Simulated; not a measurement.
# Te4Ag6Rb2, a composed functional: a self-consistent calculation at fixed positions

Program: an electronic-structure code (development build), plane waves with its own PAW datasets. The cell is a known structure type with other elements put in, then strained and with its atoms displaced. It was generated, and needn't be a real material.

## Input

Lengths are in Å, energies in eV and positions fractional. Keys for the starting density, mixing and convergence are left out.

```yaml
crystal:
  lattice:
    - [4.953596, -0.012326, -0.003983]
    - [-0.012755, 5.063194, 0.006449]
    - [-0.013379, 0.020931, 16.345217]
  atoms:
    - { symbol: Te, position: [0.056669, 0.476994, 0.123266] }
    - { symbol: Te, position: [0.532127, 0.474855, 0.622123] }
    - { symbol: Te, position: [0.010457, 0.511255, 0.873948] }
    - { symbol: Te, position: [0.532911, 0.50353, 0.36216] }
    - { symbol: Ag, position: [0.534658, 0.479503, 0.972192] }
    - { symbol: Ag, position: [0.040684, 0.500787, 0.501535] }
    - { symbol: Ag, position: [0.995734, 0.949611, 0.317146] }
    - { symbol: Ag, position: [0.524204, 0.067894, 0.820398] }
    - { symbol: Ag, position: [0.953602, 0.979183, 0.688194] }
    - { symbol: Ag, position: [0.475815, 0.102998, 0.168877] }
    - { symbol: Rb, position: [0.974926, 0.029362, 0.000888] }
    - { symbol: Rb, position: [0.497218, 0.056389, 0.506751] }
kpoints:
  mp_grid: { grid: [4, 4, 2], shift: [0.5, 0.0, 0.0] }
magnetization:
  spin_polarized: false
scf:
  occupations: { method: fermi_dirac }
  lower_state_search: "off"
hamiltonian:
  pseudopotentials: { kind: paw }
  xc: { exchange: r2scan, correlation: pbesol }
basis:
  ecutwfc: 500
```

## Result

- Free energy: -80257.8204 eV per cell, -6688.1517 eV per atom (its zero depends on the PAW datasets)
- Energy extrapolated to zero smearing: -80257.7774 eV per cell
- Valence electrons: 196
- k-points at the start of the run: 16
- Spin: not polarised

Electrons near each atom are the smooth valence density's integral over a sphere (radii in Å: Te 1.40, Ag 1.40, Rb 1.40). The spheres may overlap, only waves up to 11 Å⁻¹ are summed, and the values aren't ionic charges.

| Atom | Electrons |
|---|---|
| Te 1 | 14.05 |
| Te 2 | 14.07 |
| Te 3 | 14.05 |
| Te 4 | 13.99 |
| Ag 5 | 17.89 |
| Ag 6 | 17.83 |
| Ag 7 | 17.72 |
| Ag 8 | 17.75 |
| Ag 9 | 17.73 |
| Ag 10 | 17.78 |
| Rb 11 | 7.57 |
| Rb 12 | 7.58 |

Long-wave Fourier components of the smooth valence density, as its integral over the cell times exp(-iG·r), in electrons:

| h k l | d, Å | Re | Im |
|---|---|---|---|
| 0 0 1 | 16.345 | 2.89 | 3.68 |
| 0 0 2 | 8.173 | 3.25 | 4.23 |
| 0 0 3 | 5.448 | -2.16 | 7.13 |
| 0 1 0 | 5.063 | -12.8 | -17.5 |
| 1 0 0 | 4.954 | -0.86 | 5.30 |
| 0 1 1 | 4.840 | 0.60 | -10.0 |
| 0 1 -1 | 4.833 | 0.00 | -11.8 |
| 1 0 -1 | 4.743 | 0.86 | 1.34 |
| 1 0 1 | 4.739 | -21.2 | -3.11 |
| 0 1 2 | 4.309 | -62.3 | -5.71 |
| 0 1 -2 | 4.299 | -43.4 | 4.05 |
| 1 0 -2 | 4.239 | 4.83 | -2.26 |
| 1 0 2 | 4.233 | -6.52 | -5.72 |
| 0 0 4 | 4.086 | -19.9 | 1.42 |

This state isn't known to be the ground state.
